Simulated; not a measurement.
# Ge2Cd2Ba, r2SCANh: a self-consistent calculation at fixed positions

Program: an electronic-structure code (development build), plane waves with its own PAW datasets. The cell is strained, with displaced atoms. It was generated, and needn't be a real material.

## Input

Lengths are in Å, energies in eV and positions fractional. Keys for the starting density, mixing and convergence are left out.

```yaml
crystal:
  lattice:
    - [0.033488, 4.755838, -0.264811]
    - [4.828714, 0.033488, -0.074436]
    - [2.522117, 2.71846, -5.885062]
  atoms:
    - { symbol: Ge, position: [0.370703, 0.393615, 0.176429] }
    - { symbol: Ge, position: [0.602531, 0.5952, 0.843882] }
    - { symbol: Cd, position: [0.702116, 0.287311, 0.472374] }
    - { symbol: Cd, position: [0.194415, 0.730922, 0.567509] }
    - { symbol: Ba, position: [0.079047, 0.020025, 0.936916] }
kpoints:
  mp_grid: { grid: [3, 3, 2], shift: [0, 0, 0] }
magnetization:
  spin_polarized: false
scf:
  occupations: { method: methfessel_paxton, width: 0.1512 }
hamiltonian:
  pseudopotentials: { kind: paw }
  xc: r2scanh
basis:
  ecutwfc: 500
```

## Result

The hybrid ran on the mesh above. Its free energy and density were then corrected to a 4×4×3 mesh, by adding the change that an r2SCAN run showed between the two meshes.

- Free energy: -31104.0339 eV per cell, -6220.8068 eV per atom (its zero depends on the PAW datasets)
- Valence electrons: 78
- k-points at the start of the run: 10
- Spin: not polarised

Electrons near each atom are the smooth valence density's integral over a sphere (radii in Å: Ge 1.40, Cd 1.40, Ba 1.40). The spheres may overlap, only waves up to 11 Å⁻¹ are summed, and the values aren't ionic charges.

| Atom | Electrons |
|---|---|
| Ge 1 | 13.48 |
| Ge 2 | 13.61 |
| Cd 3 | 18.70 |
| Cd 4 | 18.78 |
| Ba 5 | 7.40 |

Long-wave Fourier components of the smooth valence density, as its integral over the cell times exp(-iG·r), in electrons:

| h k l | d, Å | Re | Im |
|---|---|---|---|
| 0 0 1 | 5.687 | -14.5 | 6.19 |
| 1 0 1 | 4.554 | -7.56 | 0.70 |
| 0 1 1 | 4.492 | -19.7 | 2.93 |
| 0 1 0 | 4.396 | -18.8 | -1.07 |
| 1 0 0 | 4.206 | -11.5 | -3.79 |
| 1 1 1 | 3.399 | -4.92 | -3.95 |
| 1 -1 0 | 3.360 | -2.17 | -11.1 |
| 1 0 2 | 3.135 | -15.6 | 0.18 |
| 1 1 2 | 3.057 | 43.3 | 0.89 |
| 0 1 2 | 3.026 | 11.0 | -1.05 |
| 1 -1 1 | 2.970 | 37.8 | 6.04 |
| 0 1 -1 | 2.939 | 17.0 | -0.55 |
| 0 0 2 | 2.843 | 13.7 | -2.00 |
| 1 -1 -1 | 2.822 | 32.1 | 11.2 |

This state isn't known to be the ground state.
